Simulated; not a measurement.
# V2Cl2As2, PBEsol: a self-consistent calculation at fixed positions

Program: an electronic-structure code (development build), plane waves with its own PAW datasets. The cell is a known structure type with other elements put in, at an estimated volume. It was generated, and needn't be a real material.

## Input

Lengths are in Å, energies in eV and positions fractional. Keys for the starting density, mixing and convergence are left out.

```yaml
crystal:
  lattice:
    - [4.099431, 0.0, 0.0]
    - [0.0, 3.578868, 0.0]
    - [0.0, 0.0, 8.578438]
  atoms:
    - { symbol: V, position: [0.0, 0.5, 0.1148] }
    - { symbol: V, position: [0.5, 0.0, 0.8852] }
    - { symbol: Cl, position: [0.0, 0.0, 0.3279] }
    - { symbol: Cl, position: [0.5, 0.5, 0.6721] }
    - { symbol: As, position: [0.0, 0.0, 0.9542] }
    - { symbol: As, position: [0.5, 0.5, 0.0458] }
kpoints:
  mp_grid: { grid: [5, 5, 2], shift: [0.0, 0.0, 0.5] }
magnetization:
  spin_polarized: false
scf:
  occupations: { method: cold, width: 0.0467 }
  lower_state_search: "off"
hamiltonian:
  pseudopotentials: { kind: paw }
  xc: pbesol
basis:
  ecutwfc: 420
```

## Result

- Free energy: -17516.3859 eV per cell, -2919.3977 eV per atom (its zero depends on the PAW datasets)
- Energy extrapolated to zero smearing: -17516.3840 eV per cell
- Valence electrons: 70
- k-points at the start of the run: 9
- Spin: not polarised

Electrons near each atom are the smooth valence density's integral over a sphere (radii in Å: V 1.40, Cl 1.28, As 1.40). The spheres may overlap, only waves up to 11 Å⁻¹ are summed, and the values aren't ionic charges.

| Atom | Electrons |
|---|---|
| V 1 | 13.11 |
| V 2 | 13.11 |
| Cl 3 | 6.13 |
| Cl 4 | 6.13 |
| As 5 | 15.09 |
| As 6 | 15.09 |

Long-wave Fourier components of the smooth valence density, as its integral over the cell times exp(-iG·r), in electrons:

| h k l | d, Å | Re | Im |
|---|---|---|---|
| 0 0 1 | 8.578 | 39.3 | 0.00 |
| 0 0 2 | 4.289 | 17.5 | 0.00 |
| 1 0 1 | 3.699 | 0.00 | -13.8 |
| 1 0 -1 | 3.699 | 0.00 | 13.8 |
| 0 1 1 | 3.303 | 0.00 | 10.8 |
| 0 1 -1 | 3.303 | 0.00 | -10.8 |
| 0 0 3 | 2.860 | 10.4 | 0.00 |
| 0 1 2 | 2.748 | 0.00 | 30.9 |
| 0 1 -2 | 2.748 | 0.00 | -30.9 |
| 1 1 0 | 2.696 | 9.16 | 0.00 |
| 1 -1 0 | 2.696 | 9.16 | 0.00 |
| 1 1 1 | 2.572 | 3.69 | 0.00 |
| 1 1 -1 | 2.572 | 3.69 | 0.00 |
| 1 -1 1 | 2.572 | 3.69 | 0.00 |

This state isn't known to be the ground state.
